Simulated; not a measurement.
# AlCu2Mn, PBE: a self-consistent calculation at fixed positions

Program: an electronic-structure code (development build), plane waves with its own PAW datasets. The cell is strained, with displaced atoms. It was generated, and needn't be a real material.

## Input

Lengths are in Å, energies in eV and positions fractional. Keys for the starting density, mixing and convergence are left out.

```yaml
crystal:
  lattice:
    - [0.022418, 3.115757, 3.043896]
    - [3.054671, 0.031121, 3.035193]
    - [3.025667, 3.078051, 0.060125]
  atoms:
    - { symbol: Al, position: [0.013834, 0.922814, 0.030854] }
    - { symbol: Cu, position: [0.28454, 0.244982, 0.265099] }
    - { symbol: Cu, position: [0.71858, 0.734763, 0.769895] }
    - { symbol: Mn, position: [0.496723, 0.545013, 0.499116] }
kpoints:
  mp_grid: { grid: [5, 5, 5], shift: [0.0, 0.0, 0.5] }
magnetization:
  spin_polarized: false
scf:
  occupations: { method: fermi_dirac }
  lower_state_search: "off"
hamiltonian:
  pseudopotentials: { kind: paw }
  xc: pbe
basis:
  ecutwfc: 420
```

## Result

- Free energy: -17685.5560 eV per cell, -4421.3890 eV per atom (its zero depends on the PAW datasets)
- Energy extrapolated to zero smearing: -17685.4398 eV per cell
- Valence electrons: 56
- k-points at the start of the run: 63
- Spin: not polarised

Electrons near each atom are the smooth valence density's integral over a sphere (radii in Å: Al 1.40, Cu 1.40, Mn 1.40). The spheres may overlap, only waves up to 11 Å⁻¹ are summed, and the values aren't ionic charges.

| Atom | Electrons |
|---|---|
| Al 1 | 2.21 |
| Cu 2 | 18.69 |
| Cu 3 | 18.68 |
| Mn 4 | 14.43 |

Long-wave Fourier components of the smooth valence density, as its integral over the cell times exp(-iG·r), in electrons:

| h k l | d, Å | Re | Im |
|---|---|---|---|
| 1 1 1 | 3.554 | -3.24 | 2.75 |
| 1 0 0 | 3.518 | -16.9 | -0.26 |
| 0 1 0 | 3.506 | -11.1 | 3.60 |
| 0 0 1 | 3.461 | -10.0 | -0.30 |
| 1 0 1 | 3.081 | -17.6 | 3.57 |
| 0 1 1 | 3.029 | -18.7 | -1.37 |
| 1 1 0 | 3.009 | -17.8 | -4.05 |
| 2 1 1 | 2.177 | 29.7 | -3.35 |
| 1 -1 0 | 2.162 | 31.2 | 0.73 |
| 1 1 2 | 2.157 | 30.8 | -5.87 |
| 1 2 1 | 2.153 | 29.9 | -3.98 |
| 0 1 -1 | 2.128 | 30.9 | 1.78 |
| 1 0 -1 | 2.116 | 30.7 | 2.41 |
| 2 1 2 | 1.864 | -15.5 | 3.12 |

This state isn't known to be the ground state.
